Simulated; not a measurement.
# KIr4O10Se2Sb2, PBE: a self-consistent calculation at fixed positions

Program: an electronic-structure code (development build), plane waves with its own PAW datasets. The cell is a stack of two films. It was generated, and needn't be a real material.

## Input

Lengths are in Å, energies in eV and positions fractional. Keys for the starting density, mixing and convergence are left out.

```yaml
crystal:
  lattice:
    - [7.80197, -0.027794, -0.056327]
    - [0.360008, -3.451079, 0.054571]
    - [-0.080981, -0.181146, 11.159336]
  atoms:
    - { symbol: K, position: [0.146464, 0.117801, 0.485057] }
    - { symbol: Ir, position: [0.340563, 0.043111, 0.218697] }
    - { symbol: Ir, position: [0.635634, 0.385143, 0.03073] }
    - { symbol: Ir, position: [0.974007, 0.708367, 0.204505] }
    - { symbol: Ir, position: [0.681134, 0.342773, 0.378223] }
    - { symbol: O, position: [0.446218, 0.463556, 0.14548] }
    - { symbol: O, position: [0.773353, 0.834785, 0.090502] }
    - { symbol: O, position: [0.846103, 0.287525, 0.26578] }
    - { symbol: O, position: [0.537047, 0.941437, 0.310137] }
    - { symbol: O, position: [0.210111, 0.585157, 0.289144] }
    - { symbol: O, position: [0.512799, 0.461421, 0.510861] }
    - { symbol: O, position: [0.104543, 0.172717, 0.128343] }
    - { symbol: O, position: [0.795428, 0.825158, 0.448714] }
    - { symbol: O, position: [0.905963, 0.265976, 0.657032] }
    - { symbol: O, position: [0.922396, 0.787793, 0.86095] }
    - { symbol: Se, position: [0.534157, 0.293715, 0.852092] }
    - { symbol: Se, position: [0.293659, 0.762462, 0.656627] }
    - { symbol: Sb, position: [0.203001, 0.28526, 0.85681] }
    - { symbol: Sb, position: [0.630193, 0.741743, 0.652925] }
kpoints:
  mp_grid: { grid: [3, 5, 2], shift: [0.0, 0.0, 0.0] }
magnetization:
  spin_polarized: false
scf:
  occupations: { method: fermi_dirac }
  lower_state_search: "off"
hamiltonian:
  pseudopotentials: { kind: paw }
  xc: pbe
basis:
  ecutwfc: 420
```

## Result

- Free energy: -78837.5487 eV per cell, -4149.3447 eV per atom (its zero depends on the PAW datasets)
- Energy extrapolated to zero smearing: -78837.2882 eV per cell
- Valence electrons: 199
- k-points at the start of the run: 16
- Spin: not polarised

Electrons near each atom are the smooth valence density's integral over a sphere (radii in Å: K 1.40, Ir 1.40, O 0.95, Se 1.40, Sb 1.40). The spheres may overlap, only waves up to 11 Å⁻¹ are summed, and the values aren't ionic charges.

| Atom | Electrons |
|---|---|
| K 1 | 7.99 |
| Ir 2 | 16.37 |
| Ir 3 | 16.02 |
| Ir 4 | 16.02 |
| Ir 5 | 16.34 |
| O 6 | 5.68 |
| O 7 | 5.58 |
| O 8 | 5.78 |
| O 9 | 5.72 |
| O 10 | 5.61 |
| O 11 | 5.60 |
| O 12 | 5.56 |
| O 13 | 5.53 |
| O 14 | 5.29 |
| O 15 | 5.24 |
| Se 16 | 15.39 |
| Se 17 | 15.07 |
| Sb 18 | 12.77 |
| Sb 19 | 12.88 |

Long-wave Fourier components of the smooth valence density, as its integral over the cell times exp(-iG·r), in electrons:

| h k l | d, Å | Re | Im |
|---|---|---|---|
| 0 0 1 | 11.154 | 2.39 | -19.5 |
| 1 0 0 | 7.756 | -23.8 | 7.24 |
| 1 0 -1 | 6.422 | -7.95 | 9.31 |
| 1 0 1 | 6.315 | 9.11 | -13.2 |
| 0 0 2 | 5.577 | -27.4 | -7.46 |
| 1 0 -2 | 4.567 | 1.35 | 26.2 |
| 1 0 2 | 4.490 | -15.6 | 16.9 |
| 2 0 0 | 3.878 | -8.94 | -16.4 |
| 0 0 3 | 3.718 | -8.86 | 14.7 |
| 2 0 -1 | 3.683 | 3.59 | -0.20 |
| 2 0 1 | 3.643 | 24.0 | -2.76 |
| 0 1 0 | 3.448 | -9.78 | -10.5 |
| 1 0 -3 | 3.376 | -39.2 | 18.4 |
| 1 0 3 | 3.330 | 7.99 | 26.7 |

This state isn't known to be the ground state.
